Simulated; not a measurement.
# O8Er4Rb4, PBE: a self-consistent calculation at fixed positions

Program: an electronic-structure code (development build), plane waves with its own PAW datasets. The cell is disordered. It was generated, and needn't be a real material.

## Input

Lengths are in Å, energies in eV and positions fractional. Keys for the starting density, mixing and convergence are left out.

```yaml
crystal:
  lattice:
    - [7.141422, -0.26221, 1.513529]
    - [-0.194978, 6.403526, 1.096464]
    - [-0.836854, 0.238516, 6.078413]
  atoms:
    - { symbol: O, position: [0.132441, 0.951008, 0.448282] }
    - { symbol: O, position: [0.321045, 0.272305, 0.25327] }
    - { symbol: O, position: [0.536691, 0.594055, 0.657903] }
    - { symbol: O, position: [0.706977, 0.252546, 0.344734] }
    - { symbol: O, position: [0.627508, 0.861731, 0.890402] }
    - { symbol: O, position: [0.375612, 0.455322, 0.580064] }
    - { symbol: O, position: [0.891183, 0.832665, 0.441013] }
    - { symbol: O, position: [0.701237, 0.75784, 0.68229] }
    - { symbol: Er, position: [0.377772, 0.590367, 0.999596] }
    - { symbol: Er, position: [0.12122, 0.599213, 0.409926] }
    - { symbol: Er, position: [0.714217, 0.617363, 0.252509] }
    - { symbol: Er, position: [0.009291, 0.230397, 0.212569] }
    - { symbol: Rb, position: [0.474232, 0.952533, 0.442565] }
    - { symbol: Rb, position: [0.775235, 0.319292, 0.723777] }
    - { symbol: Rb, position: [0.004431, 0.790299, 0.836098] }
    - { symbol: Rb, position: [0.351692, 0.111936, 0.9174] }
kpoints:
  mp_grid: { grid: [3, 3, 3], shift: [0.5, 0.5, 0.0] }
magnetization:
  spin_polarized: false
scf:
  occupations: { method: fermi_dirac }
  lower_state_search: "off"
hamiltonian:
  pseudopotentials: { kind: paw }
  xc: pbe
basis:
  ecutwfc: 420
```

## Result

- Free energy: -65944.5484 eV per cell, -4121.5343 eV per atom (its zero depends on the PAW datasets)
- Energy extrapolated to zero smearing: -65943.4722 eV per cell
- Valence electrons: 172
- k-points at the start of the run: 14
- Spin: not polarised

Electrons near each atom are the smooth valence density's integral over a sphere (radii in Å: O 0.95, Er 1.40, Rb 1.40). The spheres may overlap, only waves up to 11 Å⁻¹ are summed, and the values aren't ionic charges.

| Atom | Electrons |
|---|---|
| O 1 | 5.55 |
| O 2 | 5.58 |
| O 3 | 5.67 |
| O 4 | 5.58 |
| O 5 | 5.56 |
| O 6 | 5.55 |
| O 7 | 5.52 |
| O 8 | 5.56 |
| Er 9 | 20.18 |
| Er 10 | 20.21 |
| Er 11 | 20.11 |
| Er 12 | 20.13 |
| Rb 13 | 7.66 |
| Rb 14 | 7.58 |
| Rb 15 | 7.63 |
| Rb 16 | 7.59 |

Long-wave Fourier components of the smooth valence density, as its integral over the cell times exp(-iG·r), in electrons:

| h k l | d, Å | Re | Im |
|---|---|---|---|
| 1 0 0 | 7.279 | 1.20 | -2.94 |
| 0 1 0 | 6.349 | -32.1 | 20.2 |
| 0 0 1 | 5.986 | -11.0 | -32.8 |
| 0 1 1 | 4.905 | -14.0 | 5.89 |
| 1 -1 0 | 4.897 | 16.3 | 15.9 |
| 1 0 1 | 4.812 | -17.5 | -29.0 |
| 1 1 0 | 4.680 | 1.95 | -7.66 |
| 1 0 -1 | 4.455 | -15.6 | 17.2 |
| 1 1 1 | 4.124 | -9.53 | -5.12 |
| 1 -1 -1 | 4.014 | 9.34 | 20.0 |
| 0 1 -1 | 3.957 | 12.8 | -18.0 |
| 2 0 0 | 3.639 | -0.39 | -4.72 |
| 1 -1 1 | 3.600 | 16.5 | 15.2 |
| 1 1 -1 | 3.365 | 21.8 | -22.1 |

This state isn't known to be the ground state.
